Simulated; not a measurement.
# Pt3Cl, a composed functional: a self-consistent calculation at fixed positions

Program: an electronic-structure code (development build), plane waves with its own PAW datasets. The cell is a known structure type with other elements put in, then strained and with its atoms displaced. It was generated, and needn't be a real material.

## Input

Lengths are in Å, energies in eV and positions fractional. Keys for the starting density, mixing and convergence are left out.

```yaml
crystal:
  lattice:
    - [4.148001, -0.003903, -0.001026]
    - [-0.003903, 4.151082, 0.000207]
    - [-0.001026, 0.000207, 4.140436]
  atoms:
    - { symbol: Pt, position: [0.993321, 0.469873, 0.502186] }
    - { symbol: Pt, position: [0.532611, 0.986141, 0.525158] }
    - { symbol: Pt, position: [0.495196, 0.504795, 0.995476] }
    - { symbol: Cl, position: [0.000577, 8.1e-05, 0.988372] }
kpoints:
  mp_grid: { grid: [4, 4, 4], shift: [0.5, 0.0, 0.5] }
magnetization:
  spin_polarized: false
scf:
  occupations: { method: fermi_dirac }
  lower_state_search: "off"
hamiltonian:
  pseudopotentials: { kind: paw }
  xc: { exchange: { b88: 0.29, rpw86: 0.71 }, correlation: pbe }
basis:
  ecutwfc: 420
```

## Result

- Free energy: -38859.3254 eV per cell, -9714.8314 eV per atom (its zero depends on the PAW datasets)
- Energy extrapolated to zero smearing: -38859.2108 eV per cell
- Valence electrons: 61
- k-points at the start of the run: 32
- Spin: not polarised

Electrons near each atom are the smooth valence density's integral over a sphere (radii in Å: Pt 1.40, Cl 1.28). The spheres may overlap, only waves up to 11 Å⁻¹ are summed, and the values aren't ionic charges.

| Atom | Electrons |
|---|---|
| Pt 1 | 16.72 |
| Pt 2 | 16.73 |
| Pt 3 | 16.71 |
| Cl 4 | 6.13 |

Long-wave Fourier components of the smooth valence density, as its integral over the cell times exp(-iG·r), in electrons:

| h k l | d, Å | Re | Im |
|---|---|---|---|
| 0 1 0 | 4.151 | -8.63 | -0.96 |
| 1 0 0 | 4.148 | -8.54 | 2.91 |
| 0 0 1 | 4.140 | -8.65 | 3.05 |
| 1 -1 0 | 2.937 | -6.69 | 5.22 |
| 0 1 1 | 2.932 | -7.38 | 2.85 |
| 1 1 0 | 2.931 | -6.88 | -1.21 |
| 0 1 -1 | 2.931 | -7.13 | -0.04 |
| 1 0 -1 | 2.931 | -7.25 | -1.36 |
| 1 0 1 | 2.930 | -7.89 | -4.48 |
| 1 -1 -1 | 2.396 | 27.4 | -2.15 |
| 1 -1 1 | 2.395 | 26.5 | -4.11 |
| 1 1 -1 | 2.393 | 27.2 | 1.96 |
| 1 1 1 | 2.392 | 27.0 | -0.09 |
| 0 2 0 | 2.075 | 21.4 | 3.29 |

This state isn't known to be the ground state.
